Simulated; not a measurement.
# Pb2I4O8, PBE: a self-consistent calculation at fixed positions

Program: an electronic-structure code (development build), plane waves with its own PAW datasets. The cell is a known structure type with other elements put in, then strained and with its atoms displaced. It was generated, and needn't be a real material.

## Input

Lengths are in Å, energies in eV and positions fractional. Keys for the starting density, mixing and convergence are left out.

```yaml
crystal:
  lattice:
    - [-10.162964, -0.137618, 0.304429]
    - [-0.182485, 0.074, 6.131403]
    - [-0.01612, 5.530141, 3.13309]
  atoms:
    - { symbol: Pb, position: [0.744071, 0.922589, 0.052611] }
    - { symbol: Pb, position: [0.258569, 0.004337, 0.927223] }
    - { symbol: I, position: [0.947394, 0.352008, 0.331782] }
    - { symbol: I, position: [0.073223, 0.718971, 0.629253] }
    - { symbol: I, position: [0.557599, 0.329538, 0.341051] }
    - { symbol: I, position: [0.459402, 0.711863, 0.643259] }
    - { symbol: O, position: [0.92721, 0.01117, 0.349722] }
    - { symbol: O, position: [0.083631, 0.338649, 0.59999] }
    - { symbol: O, position: [0.529559, 0.967208, 0.392265] }
    - { symbol: O, position: [0.429063, 0.342531, 0.634527] }
    - { symbol: O, position: [0.982731, 0.657244, 0.040236] }
    - { symbol: O, position: [0.495249, 0.638071, 0.956379] }
    - { symbol: O, position: [0.78138, 0.482761, 0.347199] }
    - { symbol: O, position: [0.244598, 0.839955, 0.642561] }
kpoints:
  mp_grid: { grid: [2, 4, 4], shift: [0.0, 0.0, 0.5] }
magnetization:
  spin_polarized: false
scf:
  occupations: { method: gaussian, width: 0.1316 }
  lower_state_search: "off"
hamiltonian:
  pseudopotentials: { kind: paw }
  xc: pbe
basis:
  ecutwfc: 420
```

## Result

- Free energy: -58380.1160 eV per cell, -4170.0083 eV per atom (its zero depends on the PAW datasets)
- Energy extrapolated to zero smearing: -58380.0926 eV per cell
- Valence electrons: 144
- k-points at the start of the run: 16
- Spin: not polarised

Electrons near each atom are the smooth valence density's integral over a sphere (radii in Å: Pb 1.40, I 1.40, O 0.95). The spheres may overlap, only waves up to 11 Å⁻¹ are summed, and the values aren't ionic charges.

| Atom | Electrons |
|---|---|
| Pb 1 | 11.72 |
| Pb 2 | 11.72 |
| I 3 | 15.55 |
| I 4 | 15.11 |
| I 5 | 15.04 |
| I 6 | 15.83 |
| O 7 | 5.54 |
| O 8 | 5.47 |
| O 9 | 5.80 |
| O 10 | 5.44 |
| O 11 | 5.60 |
| O 12 | 5.68 |
| O 13 | 5.70 |
| O 14 | 5.61 |

Long-wave Fourier components of the smooth valence density, as its integral over the cell times exp(-iG·r), in electrons:

| h k l | d, Å | Re | Im |
|---|---|---|---|
| 1 0 0 | 10.146 | -1.56 | -1.80 |
| 0 0 1 | 5.490 | -24.3 | -2.20 |
| 0 1 1 | 5.406 | -13.5 | 16.0 |
| 0 1 0 | 5.290 | -4.54 | 12.8 |
| 2 0 0 | 5.073 | 34.7 | 0.33 |
| 1 0 -1 | 4.887 | -37.9 | 11.3 |
| 1 1 1 | 4.851 | -10.8 | 7.89 |
| 1 1 0 | 4.822 | 9.89 | -6.98 |
| 1 0 1 | 4.772 | 36.8 | -2.53 |
| 1 -1 -1 | 4.695 | 18.1 | -1.75 |
| 1 -1 0 | 4.569 | -13.8 | -5.59 |
| 2 1 0 | 3.788 | -27.6 | -2.17 |
| 2 0 -1 | 3.780 | -36.1 | 9.19 |
| 2 1 1 | 3.774 | -41.1 | -1.52 |

This state isn't known to be the ground state.
